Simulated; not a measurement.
# Cs4O8Li2Si2, PBE: a self-consistent calculation at fixed positions

Program: an electronic-structure code (development build), plane waves with its own PAW datasets. The cell is a known structure type with other elements put in, at an estimated volume. It was generated, and needn't be a real material.

## Input

Lengths are in Å, energies in eV and positions fractional. Keys for the starting density, mixing and convergence are left out.

```yaml
crystal:
  lattice:
    - [6.210049, 0.0, 0.0]
    - [3.105025, -6.218187, 0.0]
    - [0.0, 0.0, -8.295324]
  atoms:
    - { symbol: Cs, position: [0.3936, 0.2128, 0.0489] }
    - { symbol: Cs, position: [0.6064, 0.7872, 0.5489] }
    - { symbol: O, position: [0.3626, 0.2748, 0.4132] }
    - { symbol: O, position: [0.6374, 0.7252, 0.9132] }
    - { symbol: O, position: [0.1024, 0.323, 0.7118] }
    - { symbol: O, position: [0.8976, 0.677, 0.2118] }
    - { symbol: O, position: [0.5746, 0.323, 0.7118] }
    - { symbol: O, position: [0.4254, 0.677, 0.2118] }
    - { symbol: Li, position: [0.8011, 0.3978, 0.8191] }
    - { symbol: Li, position: [0.1989, 0.6022, 0.3191] }
    - { symbol: Cs, position: [0.9317, 0.1366, 0.4074] }
    - { symbol: Cs, position: [0.0683, 0.8634, 0.9074] }
    - { symbol: O, position: [0.1617, 0.6766, 0.5609] }
    - { symbol: O, position: [0.8383, 0.3234, 0.0609] }
    - { symbol: Si, position: [0.302, 0.396, 0.6059] }
    - { symbol: Si, position: [0.698, 0.604, 0.1059] }
kpoints:
  mp_grid: { grid: [3, 3, 2], shift: [0.0, 0.0, 0.0] }
magnetization:
  spin_polarized: false
scf:
  occupations: { method: fermi_dirac }
  lower_state_search: "off"
hamiltonian:
  pseudopotentials: { kind: paw }
  xc: pbe
basis:
  ecutwfc: 420
```

## Result

- Free energy: -28914.6996 eV per cell, -1807.1687 eV per atom (its zero depends on the PAW datasets)
- Energy extrapolated to zero smearing: -28914.4624 eV per cell
- Valence electrons: 98
- k-points at the start of the run: 8
- Spin: not polarised

Electrons near each atom are the smooth valence density's integral over a sphere (radii in Å: Cs 1.40, O 0.95, Li 1.40, Si 1.40). The spheres may overlap, only waves up to 11 Å⁻¹ are summed, and the values aren't ionic charges.

| Atom | Electrons |
|---|---|
| Cs 1 | 6.70 |
| Cs 2 | 6.70 |
| O 3 | 5.61 |
| O 4 | 5.61 |
| O 5 | 5.62 |
| O 6 | 5.62 |
| O 7 | 5.62 |
| O 8 | 5.62 |
| Li 9 | 3.44 |
| Li 10 | 3.44 |
| Cs 11 | 6.69 |
| Cs 12 | 6.69 |
| O 13 | 5.61 |
| O 14 | 5.61 |
| Si 15 | 5.21 |
| Si 16 | 5.21 |

Long-wave Fourier components of the smooth valence density, as its integral over the cell times exp(-iG·r), in electrons:

| h k l | d, Å | Re | Im |
|---|---|---|---|
| 0 1 0 | 6.218 | -13.7 | 0.00 |
| 1 0 0 | 5.556 | -0.99 | 0.00 |
| 1 1 0 | 5.556 | -0.99 | 0.00 |
| 0 1 1 | 4.976 | 5.97 | 2.43 |
| 0 1 -1 | 4.976 | -5.97 | 2.43 |
| 1 0 1 | 4.616 | -0.35 | 10.8 |
| 1 0 -1 | 4.616 | 0.35 | 10.8 |
| 1 1 1 | 4.616 | 0.35 | -10.8 |
| 1 1 -1 | 4.616 | -0.35 | -10.8 |
| 0 0 2 | 4.148 | 3.60 | -4.51 |
| 0 1 2 | 3.450 | 8.97 | 8.83 |
| 0 1 -2 | 3.450 | 8.97 | -8.83 |
| 1 2 0 | 3.448 | 4.45 | 0.00 |
| 1 -1 0 | 3.448 | 4.45 | 0.00 |

This state isn't known to be the ground state.
